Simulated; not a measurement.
# CGa, PBEsol: a self-consistent calculation at fixed positions

Program: an electronic-structure code (development build), plane waves with its own PAW datasets. The cell is a known structure type with other elements put in, at an estimated volume. It was generated, and needn't be a real material.

## Input

Lengths are in Å, energies in eV and positions fractional. Keys for the starting density, mixing and convergence are left out.

```yaml
crystal:
  lattice:
    - [0.0, 2.250598, 2.250598]
    - [2.250598, 0.0, 2.250598]
    - [2.250598, 2.250598, 0.0]
  atoms:
    - { symbol: C, position: [0.0, 0.0, 0.0] }
    - { symbol: Ga, position: [0.5, 0.5, 0.5] }
kpoints:
  mp_grid: { grid: [7, 7, 7], shift: [0.0, 0.0, 0.0] }
magnetization:
  spin_polarized: false
scf:
  occupations: { method: fermi_dirac }
  lower_state_search: "off"
hamiltonian:
  pseudopotentials: { kind: paw }
  xc: pbesol
basis:
  ecutwfc: 420
```

## Result

- Free energy: -3987.4779 eV per cell, -1993.7390 eV per atom (its zero depends on the PAW datasets)
- Energy extrapolated to zero smearing: -3987.4581 eV per cell
- Valence electrons: 17
- k-points at the start of the run: 20
- Spin: not polarised

Electrons near each atom are the smooth valence density's integral over a sphere (radii in Å: C 1.06, Ga 1.40). The spheres may overlap, only waves up to 11 Å⁻¹ are summed, and the values aren't ionic charges.

| Atom | Electrons |
|---|---|
| C 1 | 3.63 |
| Ga 2 | 12.32 |

Long-wave Fourier components of the smooth valence density, as its integral over the cell times exp(-iG·r), in electrons:

| h k l | d, Å | Re | Im |
|---|---|---|---|
| 0 0 1 | 2.599 | -6.38 | 0.00 |
| 0 1 0 | 2.599 | -6.38 | 0.00 |
| 1 0 0 | 2.599 | -6.38 | 0.00 |
| 1 1 1 | 2.599 | -6.38 | 0.00 |
| 0 1 1 | 2.251 | 9.04 | 0.00 |
| 1 0 1 | 2.251 | 9.04 | 0.00 |
| 1 1 0 | 2.251 | 9.04 | 0.00 |
| 1 2 1 | 1.591 | 6.24 | 0.00 |
| 2 1 1 | 1.591 | 6.24 | 0.00 |
| 0 1 -1 | 1.591 | 6.24 | 0.00 |
| 1 0 -1 | 1.591 | 6.24 | 0.00 |
| 1 1 2 | 1.591 | 6.24 | 0.00 |
| 1 -1 0 | 1.591 | 6.24 | 0.00 |
| 0 1 2 | 1.357 | -4.61 | 0.00 |

This state isn't known to be the ground state.
